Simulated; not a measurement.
# In2P4S8Cl2, RPBE: a self-consistent calculation at fixed positions

Program: an electronic-structure code (development build), plane waves with its own PAW datasets. The cell is a known structure type with other elements put in, at an estimated volume. It was generated, and needn't be a real material.

## Input

Lengths are in Å, energies in eV and positions fractional. Keys for the starting density, mixing and convergence are left out.

```yaml
crystal:
  lattice:
    - [0.0, 3.719808, 0.0]
    - [9.597433, -1.859904, 0.0]
    - [-4.433814, 1.859904, -9.814422]
  atoms:
    - { symbol: In, position: [0.16236, 0.88522, 0.5605] }
    - { symbol: In, position: [0.83764, 0.11478, 0.4395] }
    - { symbol: P, position: [0.45245, 0.68286, 0.77796] }
    - { symbol: P, position: [0.54755, 0.31714, 0.22204] }
    - { symbol: P, position: [0.79851, 0.69173, 0.09471] }
    - { symbol: P, position: [0.20149, 0.30827, 0.90529] }
    - { symbol: S, position: [0.18214, 0.49788, 0.1336] }
    - { symbol: S, position: [0.81786, 0.50212, 0.8664] }
    - { symbol: S, position: [0.40261, 0.82457, 0.01935] }
    - { symbol: S, position: [0.59739, 0.17543, 0.98065] }
    - { symbol: S, position: [0.03729, 0.85728, 0.7827] }
    - { symbol: S, position: [0.96271, 0.14272, 0.2173] }
    - { symbol: Cl, position: [0.60543, 0.68056, 0.4697] }
    - { symbol: Cl, position: [0.39457, 0.31944, 0.5303] }
    - { symbol: S, position: [0.28816, 0.92494, 0.34862] }
    - { symbol: S, position: [0.71184, 0.07506, 0.65138] }
kpoints:
  mp_grid: { grid: [5, 2, 2], shift: [0.0, 0.5, 0.0] }
magnetization:
  spin_polarized: false
scf:
  occupations: { method: gaussian, width: 0.0175 }
  lower_state_search: "off"
hamiltonian:
  pseudopotentials: { kind: paw }
  xc: rpbe
basis:
  ecutwfc: 420
```

## Result

- Free energy: -23660.4217 eV per cell, -1478.7764 eV per atom (its zero depends on the PAW datasets)
- Energy extrapolated to zero smearing: -23660.4217 eV per cell
- Valence electrons: 108
- k-points at the start of the run: 10
- Spin: not polarised

Electrons near each atom are the smooth valence density's integral over a sphere (radii in Å: In 1.40, P 1.39, S 1.32, Cl 1.28). The spheres may overlap, only waves up to 11 Å⁻¹ are summed, and the values aren't ionic charges.

| Atom | Electrons |
|---|---|
| In 1 | 11.57 |
| In 2 | 11.57 |
| P 3 | 4.02 |
| P 4 | 4.02 |
| P 5 | 4.00 |
| P 6 | 4.00 |
| S 7 | 5.12 |
| S 8 | 5.12 |
| S 9 | 5.13 |
| S 10 | 5.13 |
| S 11 | 5.21 |
| S 12 | 5.21 |
| Cl 13 | 6.25 |
| Cl 14 | 6.25 |
| S 15 | 5.43 |
| S 16 | 5.43 |

Long-wave Fourier components of the smooth valence density, as its integral over the cell times exp(-iG·r), in electrons:

| h k l | d, Å | Re | Im |
|---|---|---|---|
| 0 0 1 | 9.814 | -12.4 | 0.00 |
| 0 1 0 | 8.746 | 16.3 | 0.00 |
| 0 1 -1 | 8.494 | -11.1 | 0.00 |
| 0 1 1 | 5.501 | -27.0 | 0.00 |
| 0 1 -2 | 5.314 | 1.30 | 0.00 |
| 0 0 2 | 4.907 | 17.9 | 0.00 |
| 0 2 -1 | 4.795 | 5.21 | 0.00 |
| 0 2 0 | 4.373 | -5.68 | 0.00 |
| 0 2 -2 | 4.247 | -13.7 | 0.00 |
| 0 1 2 | 3.682 | 8.88 | 0.00 |
| 1 0 0 | 3.634 | 1.32 | 0.00 |
| 1 -1 1 | 3.634 | 1.32 | 0.00 |
| 0 1 -3 | 3.587 | 2.02 | 0.00 |
| 1 0 1 | 3.524 | -1.05 | 0.00 |

This state isn't known to be the ground state.
